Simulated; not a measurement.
# CH4, a composed functional: a self-consistent calculation at fixed positions

Program: an electronic-structure code (development build), plane waves with its own PAW datasets. The system is an isolated atom, molecule or cluster in a periodic box.

## Input

Lengths are in Å, energies in eV and positions fractional. Keys for the starting density, mixing and convergence are left out.

```yaml
crystal:
  lattice:
    - [10.650858, 0.0, 0.0]
    - [0.0, 10.910299, 0.0]
    - [0.0, 0.0, 10.880072]
  atoms:
    - { symbol: C, position: [0.535513112, 0.522694281, 0.495426119] }
    - { symbol: H, position: [0.564481707, 0.423063293, 0.462521494] }
    - { symbol: H, position: [0.555113145, 0.576936707, 0.424238664] }
    - { symbol: H, position: [0.566631425, 0.538748318, 0.575761336] }
    - { symbol: H, position: [0.433368575, 0.533457052, 0.497820068] }
kpoints:
  mp_grid: { grid: [1, 1, 1], shift: [0, 0, 0] }
magnetization:
  spin_polarized: false
scf:
  occupations: { method: fermi_dirac }
hamiltonian:
  pseudopotentials: { kind: paw }
  xc: { exchange: pbe, correlation: pbe, exx: { coeff: 0.38 } }
basis:
  ecutwfc: 420
```

## Result

- Free energy: -315.3063 eV per cell, -63.0613 eV per atom (its zero depends on the PAW datasets)
- Valence electrons: 8
- k-points at the start of the run: 1
- Spin: not polarised

Electrons near each atom are the smooth valence density's integral over a sphere (radii in Å: C 1.06, H 0.66). The spheres may overlap, only waves up to 11 Å⁻¹ are summed, and the values aren't ionic charges.

| Atom | Electrons |
|---|---|
| C 1 | 4.77 |
| H 2 | 0.77 |
| H 3 | 1.00 |
| H 4 | 1.07 |
| H 5 | 0.87 |

Long-wave Fourier components of the smooth valence density, as its integral over the cell times exp(-iG·r), in electrons:

| h k l | d, Å | Re | Im |
|---|---|---|---|
| 0 1 0 | 10.910 | -7.41 | 0.97 |
| 0 0 1 | 10.880 | -7.49 | -0.34 |
| 1 0 0 | 10.651 | -7.31 | 1.56 |
| 0 1 1 | 7.704 | 6.96 | -0.60 |
| 0 1 -1 | 7.704 | 6.93 | -1.16 |
| 1 1 0 | 7.621 | 6.65 | -2.31 |
| 1 -1 0 | 7.621 | 6.90 | -0.52 |
| 1 0 1 | 7.611 | 6.93 | -1.10 |
| 1 0 -1 | 7.611 | 6.77 | -1.74 |
| 1 1 1 | 6.242 | -6.33 | 1.84 |
| 1 1 -1 | 6.242 | -6.18 | 2.38 |
| 1 -1 1 | 6.242 | -6.49 | 0.23 |
| 1 -1 -1 | 6.242 | -6.41 | 0.73 |
| 0 2 0 | 5.455 | 5.89 | -1.71 |

This state isn't known to be the ground state.
